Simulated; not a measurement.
# O4Rh2Na2, r2SCAN: a self-consistent calculation at fixed positions

Program: an electronic-structure code (development build), plane waves with its own PAW datasets. The cell is a known structure type with other elements put in, at an estimated volume. It was generated, and needn't be a real material.

## Input

Lengths are in Å, energies in eV and positions fractional. Keys for the starting density, mixing and convergence are left out.

```yaml
crystal:
  lattice:
    - [0.0, 4.265445, 0.0]
    - [4.265445, 0.0, 0.0]
    - [2.132723, 2.132723, -4.813509]
  atoms:
    - { symbol: O, position: [0.219, 0.219, 0.562] }
    - { symbol: O, position: [0.969, 0.469, 0.062] }
    - { symbol: O, position: [0.531, 0.031, 0.938] }
    - { symbol: O, position: [0.781, 0.781, 0.438] }
    - { symbol: Rh, position: [0.0, 0.0, 0.0] }
    - { symbol: Rh, position: [0.75, 0.25, 0.5] }
    - { symbol: Na, position: [0.5, 0.5, 0.0] }
    - { symbol: Na, position: [0.25, 0.75, 0.5] }
kpoints:
  mp_grid: { grid: [5, 5, 4], shift: [0.5, 0.5, 0.0] }
magnetization:
  spin_polarized: false
scf:
  occupations: { method: cold, width: 0.0647 }
  lower_state_search: "off"
hamiltonian:
  pseudopotentials: { kind: paw }
  xc: r2scan
basis:
  ecutwfc: 500
```

## Result

- Free energy: -18080.4066 eV per cell, -2260.0508 eV per atom (its zero depends on the PAW datasets)
- Energy extrapolated to zero smearing: -18080.4066 eV per cell
- Valence electrons: 76
- k-points at the start of the run: 33
- Spin: not polarised

Electrons near each atom are the smooth valence density's integral over a sphere (radii in Å: O 0.95, Rh 1.40, Na 1.40). The spheres may overlap, only waves up to 11 Å⁻¹ are summed, and the values aren't ionic charges.

| Atom | Electrons |
|---|---|
| O 1 | 5.66 |
| O 2 | 5.66 |
| O 3 | 5.66 |
| O 4 | 5.66 |
| Rh 5 | 16.19 |
| Rh 6 | 16.19 |
| Na 7 | 8.83 |
| Na 8 | 8.83 |

Long-wave Fourier components of the smooth valence density, as the integral over the cell of the density times exp(-iG·r), in electrons:

| h k l | d, Å | Re | Im |
|---|---|---|---|
| 0 1 0 | 3.900 | 7.18 | -7.18 |
| 1 0 0 | 3.900 | 7.18 | 7.18 |
| 0 1 1 | 3.900 | 7.18 | 7.18 |
| 1 0 1 | 3.900 | 7.18 | -7.18 |
| 0 1 2 | 2.564 | -1.51 | 1.51 |
| 1 0 2 | 2.564 | -1.51 | -1.51 |
| 0 1 -1 | 2.564 | -1.51 | -1.51 |
| 1 0 -1 | 2.564 | -1.51 | 1.51 |
| 1 1 0 | 2.556 | 16.1 | 0.00 |
| 1 1 2 | 2.556 | 16.1 | 0.00 |
| 1 -1 1 | 2.556 | 16.1 | 0.00 |
| 1 -1 -1 | 2.556 | 16.1 | 0.00 |
| 0 0 2 | 2.407 | 40.0 | 0.00 |
| 0 2 1 | 2.133 | 38.8 | 0.00 |

This state isn't known to be the ground state.
